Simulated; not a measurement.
# Nb4Si4Ce2B, r2SCAN: a self-consistent calculation at fixed positions

Program: an electronic-structure code (development build), plane waves with its own PAW datasets. The cell is a crystal's, with a point defect. It was generated, and needn't be a real material.

## Input

Lengths are in Å, energies in eV and positions fractional. Keys for the starting density, mixing and convergence are left out.

```yaml
crystal:
  lattice:
    - [8.820279, -0.043677, -0.181839]
    - [-0.021839, 4.271956, 0.145972]
    - [-0.12333, 0.198007, 5.880245]
  atoms:
    - { symbol: Nb, position: [0.95963, 0.52003, 0.471857] }
    - { symbol: Nb, position: [0.485763, 0.506824, 0.505033] }
    - { symbol: Nb, position: [0.242532, 0.015928, 0.525119] }
    - { symbol: Nb, position: [0.748935, 0.031663, 0.485773] }
    - { symbol: Si, position: [0.249076, 0.47392, 0.259723] }
    - { symbol: Si, position: [0.753754, 0.513583, 0.213102] }
    - { symbol: Si, position: [0.245138, 0.497191, 0.761703] }
    - { symbol: Si, position: [0.719447, 0.459215, 0.76454] }
    - { symbol: Ce, position: [0.001233, 0.999294, 0.004188] }
    - { symbol: Ce, position: [0.484875, 0.938005, 0.988069] }
    - { symbol: B, position: [0.99763, 0.950801, 0.581545] }
kpoints:
  mp_grid: { grid: [2, 4, 3], shift: [0.0, 0.0, 0.0] }
magnetization:
  spin_polarized: false
scf:
  occupations: { method: fermi_dirac }
  lower_state_search: standard
hamiltonian:
  pseudopotentials: { kind: paw }
  xc: r2scan
basis:
  ecutwfc: 500
```

## Result

- Free energy: -34149.1842 eV per cell, -3104.4713 eV per atom (its zero depends on the PAW datasets)
- Energy extrapolated to zero smearing: -34148.9358 eV per cell
- Valence electrons: 95
- k-points at the start of the run: 14
- Spin: not polarised

Electrons near each atom are the smooth valence density's integral over a sphere (radii in Å: Nb 1.40, Si 1.40, Ce 1.40, B 1.15). The spheres may overlap, only waves up to 11 Å⁻¹ are summed, and the values aren't ionic charges.

| Atom | Electrons |
|---|---|
| Nb 1 | 11.71 |
| Nb 2 | 11.32 |
| Nb 3 | 11.53 |
| Nb 4 | 11.44 |
| Si 5 | 3.51 |
| Si 6 | 3.64 |
| Si 7 | 3.46 |
| Si 8 | 3.47 |
| Ce 9 | 9.24 |
| Ce 10 | 9.21 |
| B 11 | 3.16 |

Long-wave Fourier components of the smooth valence density, as its integral over the cell times exp(-iG·r), in electrons:

| h k l | d, Å | Re | Im |
|---|---|---|---|
| 1 0 0 | 8.814 | 2.50 | 0.84 |
| 0 0 1 | 5.866 | -26.0 | 0.93 |
| 1 0 -1 | 4.979 | -4.99 | 0.39 |
| 1 0 1 | 4.794 | 0.98 | -3.83 |
| 2 0 0 | 4.407 | 6.62 | 5.76 |
| 0 1 0 | 4.264 | 7.09 | 1.44 |
| 1 -1 0 | 3.851 | 2.48 | -0.97 |
| 1 1 0 | 3.827 | 4.02 | -3.11 |
| 2 0 -1 | 3.595 | 9.12 | -3.43 |
| 0 1 1 | 3.566 | 9.33 | 5.77 |
| 2 0 1 | 3.456 | 11.5 | -3.78 |
| 0 1 -1 | 3.344 | 8.43 | -0.04 |
| 1 -1 -1 | 3.342 | -2.68 | 1.63 |
| 1 1 1 | 3.270 | -0.39 | 0.02 |

This state isn't known to be the ground state.
